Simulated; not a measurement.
# V2Cu2B2, r2SCAN: a self-consistent calculation at fixed positions

Program: an electronic-structure code (development build), plane waves with its own PAW datasets. The cell is a known structure type with other elements put in, at an estimated volume. It was generated, and needn't be a real material.

## Input

Lengths are in Å, energies in eV and positions fractional. Keys for the starting density, mixing and convergence are left out.

```yaml
crystal:
  lattice:
    - [3.09109216, 0.0, 0.0]
    - [1.54554608, -6.71295887, 0.0]
    - [0.0, 0.0, -2.9949303]
  atoms:
    - { symbol: V, position: [0.91002, 0.17996, 0.75] }
    - { symbol: V, position: [0.08998, 0.82004, 0.25] }
    - { symbol: Cu, position: [0.30058, 0.39884, 0.25] }
    - { symbol: Cu, position: [0.69942, 0.60116, 0.75] }
    - { symbol: B, position: [0.4645, 0.071, 0.25] }
    - { symbol: B, position: [0.5355, 0.929, 0.75] }
kpoints:
  mp_grid: { grid: [6, 3, 6], shift: [0.0, 0.5, 0.5] }
magnetization:
  spin_polarized: false
scf:
  occupations: { method: fermi_dirac, width: 0.0224 }
  lower_state_search: "off"
hamiltonian:
  pseudopotentials: { kind: paw }
  xc: r2scan
basis:
  ecutwfc: 500
```

## Result

- Free energy: -19412.0926 eV per cell, -3235.3488 eV per atom (its zero depends on the PAW datasets)
- Energy extrapolated to zero smearing: -19412.0889 eV per cell
- Valence electrons: 70
- k-points at the start of the run: 30
- Spin: not polarised

Electrons near each atom are the smooth valence density's integral over a sphere (radii in Å: V 1.40, Cu 1.40, B 1.15). The spheres may overlap, only waves up to 11 Å⁻¹ are summed, and the values aren't ionic charges.

| Atom | Electrons |
|---|---|
| V 1 | 12.57 |
| V 2 | 12.57 |
| Cu 3 | 18.89 |
| Cu 4 | 18.89 |
| B 5 | 3.31 |
| B 6 | 3.31 |

Long-wave Fourier components of the smooth valence density, as its integral over the cell times exp(-iG·r), in electrons:

| h k l | d, Å | Re | Im |
|---|---|---|---|
| 0 1 0 | 6.713 | -14.1 | 0.00 |
| 0 2 0 | 3.357 | -0.32 | 0.00 |
| 1 0 0 | 3.012 | 2.23 | 0.00 |
| 1 1 0 | 3.012 | 2.23 | 0.00 |
| 0 1 1 | 2.735 | -3.65 | 0.00 |
| 0 1 -1 | 2.735 | 3.65 | 0.00 |
| 1 2 0 | 2.543 | 18.5 | 0.00 |
| 1 -1 0 | 2.543 | 18.5 | 0.00 |
| 0 3 0 | 2.238 | -3.97 | 0.00 |
| 0 2 1 | 2.235 | 32.3 | 0.00 |
| 0 2 -1 | 2.235 | -32.3 | 0.00 |
| 1 0 1 | 2.124 | -29.2 | 0.00 |
| 1 0 -1 | 2.124 | 29.2 | 0.00 |
| 1 1 1 | 2.124 | 29.2 | 0.00 |

This state isn't known to be the ground state.
